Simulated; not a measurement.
# TmH2, a composed functional: a self-consistent calculation at fixed positions

Program: an electronic-structure code (development build), plane waves with its own PAW datasets. The cell is a known structure type with other elements put in, at an estimated volume. It was generated, and needn't be a real material.

## Input

Lengths are in Å, energies in eV and positions fractional. Keys for the starting density, mixing and convergence are left out.

```yaml
crystal:
  lattice:
    - [0.0, 2.56924, 2.56924]
    - [2.56924, 0.0, 2.56924]
    - [2.56924, 2.56924, 0.0]
  atoms:
    - { symbol: Tm, position: [0.0, 0.0, 0.0] }
    - { symbol: H, position: [0.25, 0.25, 0.25] }
    - { symbol: H, position: [0.75, 0.75, 0.75] }
kpoints:
  mp_grid: { grid: [4, 4, 4], shift: [0, 0, 0] }
magnetization:
  spin_polarized: false
scf:
  occupations: { method: fermi_dirac }
hamiltonian:
  pseudopotentials: { kind: paw }
  xc: { exchange: pbesol, correlation: pbesol, exx: { coeff: 0.107 } }
basis:
  ecutwfc: 420
```

## Result

The hybrid ran on the mesh above. Its free energy and density were then corrected to a 6×6×6 mesh, by adding the change that a PBEsol run showed between the two meshes.

- Free energy: -12840.0887 eV per cell, -4280.0296 eV per atom (its zero depends on the PAW datasets)
- Valence electrons: 25
- k-points at the start of the run: 8
- Spin: not polarised

Electrons near each atom are the smooth valence density's integral over a sphere (radii in Å: Tm 1.40, H 0.66). The spheres may overlap, only waves up to 11 Å⁻¹ are summed, and the values aren't ionic charges.

| Atom | Electrons |
|---|---|
| Tm 1 | 20.92 |
| H 2 | 0.68 |
| H 3 | 0.68 |

Long-wave Fourier components of the smooth valence density, as its integral over the cell times exp(-iG·r), in electrons:

| h k l | d, Å | Re | Im |
|---|---|---|---|
| 0 0 1 | 2.967 | 15.7 | 0.00 |
| 0 1 0 | 2.967 | 15.7 | 0.00 |
| 1 0 0 | 2.967 | 15.7 | 0.00 |
| 1 1 1 | 2.967 | 15.7 | 0.00 |
| 0 1 1 | 2.569 | 13.0 | 0.00 |
| 1 0 1 | 2.569 | 13.0 | 0.00 |
| 1 1 0 | 2.569 | 13.0 | 0.00 |
| 0 1 -1 | 1.817 | 11.4 | 0.00 |
| 1 0 -1 | 1.817 | 11.4 | 0.00 |
| 1 1 2 | 1.817 | 11.4 | 0.00 |
| 1 2 1 | 1.817 | 11.4 | 0.00 |
| 1 -1 0 | 1.817 | 11.4 | 0.00 |
| 2 1 1 | 1.817 | 11.4 | 0.00 |
| 1 2 2 | 1.549 | 8.57 | 0.00 |

A later search on this cell and these settings reached a state 75 meV per atom lower, so the state above isn't the ground state.
